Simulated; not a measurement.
# Sc3CoC4, PBE: a self-consistent calculation at fixed positions

Program: an electronic-structure code (development build), plane waves with its own PAW datasets. The cell is strained, with displaced atoms. It was generated, and needn't be a real material.

## Input

Lengths are in Å, energies in eV and positions fractional. Keys for the starting density, mixing and convergence are left out.

```yaml
crystal:
  lattice:
    - [-0.135853, 4.242929, 0.113513]
    - [3.462349, -0.105097, 0.039648]
    - [1.592982, 1.913286, -5.80261]
  atoms:
    - { symbol: Sc, position: [0.957426, 0.499891, 0.000736] }
    - { symbol: Sc, position: [0.648596, 0.673317, 0.638082] }
    - { symbol: Sc, position: [0.29238, 0.301051, 0.393732] }
    - { symbol: Co, position: [0.487078, 0.968973, 0.997399] }
    - { symbol: C, position: [0.032149, 0.924126, 0.248231] }
    - { symbol: C, position: [0.680429, 0.827445, 0.246831] }
    - { symbol: C, position: [0.006247, 0.091954, 0.727023] }
    - { symbol: C, position: [0.277611, 0.181061, 0.769042] }
kpoints:
  mp_grid: { grid: [5, 5, 3], shift: [0.0, 0.5, 0.0] }
magnetization:
  spin_polarized: false
scf:
  occupations: { method: fermi_dirac }
  lower_state_search: "off"
hamiltonian:
  pseudopotentials: { kind: paw }
  xc: pbe
basis:
  ecutwfc: 420
```

## Result

- Free energy: -12538.7900 eV per cell, -1567.3488 eV per atom (its zero depends on the PAW datasets)
- Energy extrapolated to zero smearing: -12538.7261 eV per cell
- Valence electrons: 66
- k-points at the start of the run: 38
- Spin: not polarised

Electrons near each atom are the smooth valence density's integral over a sphere (radii in Å: Sc 1.40, Co 1.39, C 1.06). The spheres may overlap, only waves up to 11 Å⁻¹ are summed, and the values aren't ionic charges.

| Atom | Electrons |
|---|---|
| Sc 1 | 10.11 |
| Sc 2 | 10.01 |
| Sc 3 | 10.15 |
| Co 4 | 17.43 |
| C 5 | 4.00 |
| C 6 | 4.10 |
| C 7 | 4.46 |
| C 8 | 4.58 |

Long-wave Fourier components of the smooth valence density, as its integral over the cell times exp(-iG·r), in electrons:

| h k l | d, Å | Re | Im |
|---|---|---|---|
| 0 0 1 | 5.872 | 11.6 | 1.46 |
| 1 0 0 | 4.052 | -9.32 | -1.33 |
| 1 0 1 | 3.914 | -6.94 | 0.72 |
| 0 1 0 | 3.339 | 7.51 | 1.80 |
| 0 1 1 | 3.293 | 8.17 | 2.65 |
| 1 0 -1 | 2.955 | 0.52 | 3.37 |
| 0 0 2 | 2.936 | 10.1 | 0.03 |
| 1 0 2 | 2.799 | 2.03 | -0.13 |
| 1 -1 0 | 2.764 | 1.01 | 1.32 |
| 0 1 -1 | 2.625 | 10.1 | 4.09 |
| 1 1 1 | 2.598 | -3.94 | -3.08 |
| 0 1 2 | 2.558 | 10.6 | 1.33 |
| 1 -1 -1 | 2.515 | -24.3 | -2.38 |
| 1 -1 1 | 2.487 | -24.1 | 0.07 |

This state isn't known to be the ground state.
